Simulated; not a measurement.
# Pd9Y3, a composed functional: a self-consistent calculation at fixed positions

Program: an electronic-structure code (development build), plane waves with its own PAW datasets. The cell is a slab in vacuum. It was generated, and needn't be a real material.

## Input

Lengths are in Å, energies in eV and positions fractional. Keys for the starting density, mixing and convergence are left out.

```yaml
crystal:
  lattice:
    - [4.194163, 0.0, 0.0]
    - [0.012556, -4.163759, 0.0]
    - [0.0, 0.0, 22.981529]
  atoms:
    - { symbol: Pd, position: [0.012001, 0.499222, 0.140697] }
    - { symbol: Pd, position: [0.003571, 0.526631, 0.324206] }
    - { symbol: Pd, position: [0.024562, 0.541795, 0.50427] }
    - { symbol: Pd, position: [0.496304, 0.483081, 0.049874] }
    - { symbol: Pd, position: [0.487699, 0.534091, 0.230291] }
    - { symbol: Pd, position: [0.512062, 0.543884, 0.421066] }
    - { symbol: Pd, position: [0.485476, 0.032201, 0.136315] }
    - { symbol: Pd, position: [0.490511, 0.042697, 0.320525] }
    - { symbol: Pd, position: [0.521124, 0.06433, 0.512098] }
    - { symbol: "Y", position: [0.004529, 0.011722, 0.049814] }
    - { symbol: "Y", position: [0.013012, 0.030141, 0.23155] }
    - { symbol: "Y", position: [0.024159, 0.069797, 0.415581] }
kpoints:
  mp_grid: { grid: [4, 4, 1], shift: [0.5, 0.0, 0.0] }
magnetization:
  spin_polarized: false
scf:
  occupations: { method: fermi_dirac, width: 0.1359 }
  lower_state_search: "off"
hamiltonian:
  pseudopotentials: { kind: paw }
  xc: { exchange: rpw86, correlation: lda }
basis:
  ecutwfc: 420
```

## Result

- Free energy: -75428.5169 eV per cell, -6285.7097 eV per atom (its zero depends on the PAW datasets)
- Energy extrapolated to zero smearing: -75428.3573 eV per cell
- Valence electrons: 195
- k-points at the start of the run: 8
- Spin: not polarised

Electrons near each atom are the smooth valence density's integral over a sphere (radii in Å: Pd 1.40, Y 1.40). The spheres may overlap, only waves up to 11 Å⁻¹ are summed, and the values aren't ionic charges.

| Atom | Electrons |
|---|---|
| Pd 1 | 17.34 |
| Pd 2 | 17.30 |
| Pd 3 | 17.18 |
| Pd 4 | 17.30 |
| Pd 5 | 17.32 |
| Pd 6 | 17.30 |
| Pd 7 | 17.35 |
| Pd 8 | 17.30 |
| Pd 9 | 17.11 |
| Y 10 | 8.88 |
| Y 11 | 8.97 |
| Y 12 | 8.95 |

Long-wave Fourier components of the smooth valence density, as its integral over the cell times exp(-iG·r), in electrons:

| h k l | d, Å | Re | Im |
|---|---|---|---|
| 0 0 1 | 22.982 | -22.7 | -109 |
| 0 0 2 | 11.491 | 17.4 | -9.77 |
| 0 0 3 | 7.660 | -24.2 | -27.8 |
| 0 0 4 | 5.745 | 11.6 | -16.6 |
| 0 0 5 | 4.596 | -30.4 | 0.63 |
| 1 0 0 | 4.194 | -21.7 | -6.13 |
| 0 1 0 | 4.164 | -22.8 | -5.77 |
| 1 0 1 | 4.126 | -6.85 | 10.2 |
| 1 0 -1 | 4.126 | 2.80 | -13.1 |
| 0 1 1 | 4.097 | -1.87 | 11.6 |
| 0 1 -1 | 4.097 | 1.74 | -15.6 |
| 1 0 2 | 3.940 | -5.40 | 4.13 |
| 1 0 -2 | 3.940 | -1.61 | -0.07 |
| 0 1 2 | 3.915 | -7.57 | -4.65 |

This state isn't known to be the ground state.
